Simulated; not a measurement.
# B6Ni3Er2, RPBE: a self-consistent calculation at fixed positions

Program: an electronic-structure code (development build), plane waves with its own PAW datasets. The cell is strained, with displaced atoms. It was generated, and needn't be a real material.

## Input

Lengths are in Å, energies in eV and positions fractional. Keys for the starting density, mixing and convergence are left out.

```yaml
crystal:
  lattice:
    - [3.883353, 4.461295, -0.078039]
    - [3.829607, -4.413345, -0.18594]
    - [0.118673, -0.043275, -3.443053]
  atoms:
    - { symbol: B, position: [0.332766, 0.318612, 0.507123] }
    - { symbol: B, position: [0.699925, 0.70173, 0.507019] }
    - { symbol: Ni, position: [0.995517, 0.024133, 0.473908] }
    - { symbol: B, position: [0.38457, 0.063699, 0.487169] }
    - { symbol: B, position: [0.59166, 0.923161, 0.505055] }
    - { symbol: B, position: [0.085665, 0.367291, 0.520998] }
    - { symbol: B, position: [0.941391, 0.606833, 0.489324] }
    - { symbol: Ni, position: [0.225981, 0.219821, 0.937089] }
    - { symbol: Ni, position: [0.801951, 0.781716, 0.997485] }
    - { symbol: Er, position: [0.286281, 0.711293, 0.09221] }
    - { symbol: Er, position: [0.713224, 0.257089, 0.985821] }
kpoints:
  mp_grid: { grid: [3, 3, 5], shift: [0.0, 0.5, 0.5] }
magnetization:
  spin_polarized: false
scf:
  occupations: { method: fermi_dirac, width: 0.0255 }
  lower_state_search: "off"
hamiltonian:
  pseudopotentials: { kind: paw }
  xc: rpbe
basis:
  ecutwfc: 420
```

## Result

- Free energy: -42672.2110 eV per cell, -3879.2919 eV per atom (its zero depends on the PAW datasets)
- Energy extrapolated to zero smearing: -42672.1429 eV per cell
- Valence electrons: 116
- k-points at the start of the run: 23
- Spin: not polarised

Electrons near each atom are the smooth valence density's integral over a sphere (radii in Å: B 1.15, Ni 1.38, Er 1.40). The spheres may overlap, only waves up to 11 Å⁻¹ are summed, and the values aren't ionic charges.

| Atom | Electrons |
|---|---|
| B 1 | 4.14 |
| B 2 | 3.79 |
| Ni 3 | 18.13 |
| B 4 | 3.51 |
| B 5 | 3.50 |
| B 6 | 3.57 |
| B 7 | 3.25 |
| Ni 8 | 18.82 |
| Ni 9 | 18.50 |
| Er 10 | 20.20 |
| Er 11 | 20.13 |

Long-wave Fourier components of the smooth valence density, as its integral over the cell times exp(-iG·r), in electrons:

| h k l | d, Å | Re | Im |
|---|---|---|---|
| 1 0 0 | 5.854 | 14.1 | -0.71 |
| 0 1 0 | 5.776 | 16.4 | -3.08 |
| 1 -1 0 | 4.436 | 14.5 | 3.49 |
| 1 1 0 | 3.849 | 10.7 | 4.08 |
| 0 0 1 | 3.436 | 32.2 | -3.65 |
| 0 1 1 | 3.046 | 2.64 | 0.94 |
| 1 0 1 | 3.011 | -16.3 | 2.89 |
| 2 0 0 | 2.927 | -35.1 | 5.03 |
| 1 0 -1 | 2.918 | -8.26 | 2.37 |
| 0 2 0 | 2.888 | -38.8 | -8.70 |
| 0 1 -1 | 2.868 | -24.5 | -0.13 |
| 2 -1 0 | 2.773 | 34.2 | 0.06 |
| 1 -1 -1 | 2.751 | -15.5 | -11.9 |
| 1 -2 0 | 2.748 | 27.6 | 1.48 |

This state isn't known to be the ground state.
